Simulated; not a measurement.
# C6Al4Zr3, r2SCAN: a self-consistent calculation at fixed positions

Program: an electronic-structure code (development build), plane waves with its own PAW datasets. The cell is strained, with displaced atoms. It was generated, and needn't be a real material.

## Input

Lengths are in Å, energies in eV and positions fractional. Keys for the starting density, mixing and convergence are left out.

```yaml
crystal:
  lattice:
    - [1.66715, 2.87713, -0.009476]
    - [-1.657379, 2.871489, 0.008105]
    - [-0.089762, -1.920105, 16.428078]
  atoms:
    - { symbol: C, position: [0.976779, 0.05883, 0.000537] }
    - { symbol: Al, position: [0.539655, 0.553311, 0.615647] }
    - { symbol: C, position: [0.396533, 0.382951, 0.1574] }
    - { symbol: Zr, position: [0.906747, 0.926949, 0.74764] }
    - { symbol: C, position: [0.188968, 0.26978, 0.658692] }
    - { symbol: Al, position: [0.484908, 0.399193, 0.345467] }
    - { symbol: C, position: [0.550379, 0.610004, 0.821538] }
    - { symbol: C, position: [0.509347, 0.456454, 0.502135] }
    - { symbol: Al, position: [0.035648, 0.077058, 0.214132] }
    - { symbol: C, position: [0.084023, 0.142721, 0.325271] }
    - { symbol: Al, position: [0.119368, 0.180257, 0.45409] }
    - { symbol: Zr, position: [0.292697, 0.358231, 0.91759] }
    - { symbol: Zr, position: [0.648076, 0.695593, 0.076753] }
kpoints:
  mp_grid: { grid: [6, 6, 2], shift: [0.5, 0.5, 0.5] }
magnetization:
  spin_polarized: false
scf:
  occupations: { method: fermi_dirac }
  lower_state_search: "off"
hamiltonian:
  pseudopotentials: { kind: paw }
  xc: r2scan
basis:
  ecutwfc: 500
```

## Result

- Free energy: -16261.5849 eV per cell, -1250.8911 eV per atom (its zero depends on the PAW datasets)
- Energy extrapolated to zero smearing: -16261.5517 eV per cell
- Valence electrons: 72
- k-points at the start of the run: 36
- Spin: not polarised

Electrons near each atom are the smooth valence density's integral over a sphere (radii in Å: C 1.06, Al 1.40, Zr 1.40). The spheres may overlap, only waves up to 11 Å⁻¹ are summed, and the values aren't ionic charges.

| Atom | Electrons |
|---|---|
| C 1 | 3.95 |
| Al 2 | 3.04 |
| C 3 | 3.96 |
| Zr 4 | 10.33 |
| C 5 | 3.98 |
| Al 6 | 3.13 |
| C 7 | 3.88 |
| C 8 | 3.92 |
| Al 9 | 2.95 |
| C 10 | 4.28 |
| Al 11 | 2.81 |
| Zr 12 | 10.17 |
| Zr 13 | 10.41 |

Long-wave Fourier components of the smooth valence density, as its integral over the cell times exp(-iG·r), in electrons:

| h k l | d, Å | Re | Im |
|---|---|---|---|
| 0 0 1 | 16.427 | 14.4 | 8.10 |
| 0 0 2 | 8.213 | 0.12 | -0.83 |
| 0 0 3 | 5.476 | 2.26 | -8.43 |
| 0 0 4 | 4.107 | 0.92 | -0.76 |
| 0 0 5 | 3.285 | -9.99 | 5.47 |
| 1 0 0 | 2.876 | -1.40 | -1.80 |
| 0 1 0 | 2.870 | -3.10 | -3.28 |
| 1 1 -1 | 2.869 | 3.23 | 0.04 |
| 1 0 -1 | 2.866 | -3.14 | -2.55 |
| 1 1 0 | 2.855 | 1.67 | 1.37 |
| 0 1 -1 | 2.851 | -1.28 | 1.02 |
| 0 1 1 | 2.804 | -2.97 | 4.78 |
| 1 0 1 | 2.800 | -2.42 | 4.27 |
| 1 1 -2 | 2.799 | 0.53 | -5.57 |

This state isn't known to be the ground state.
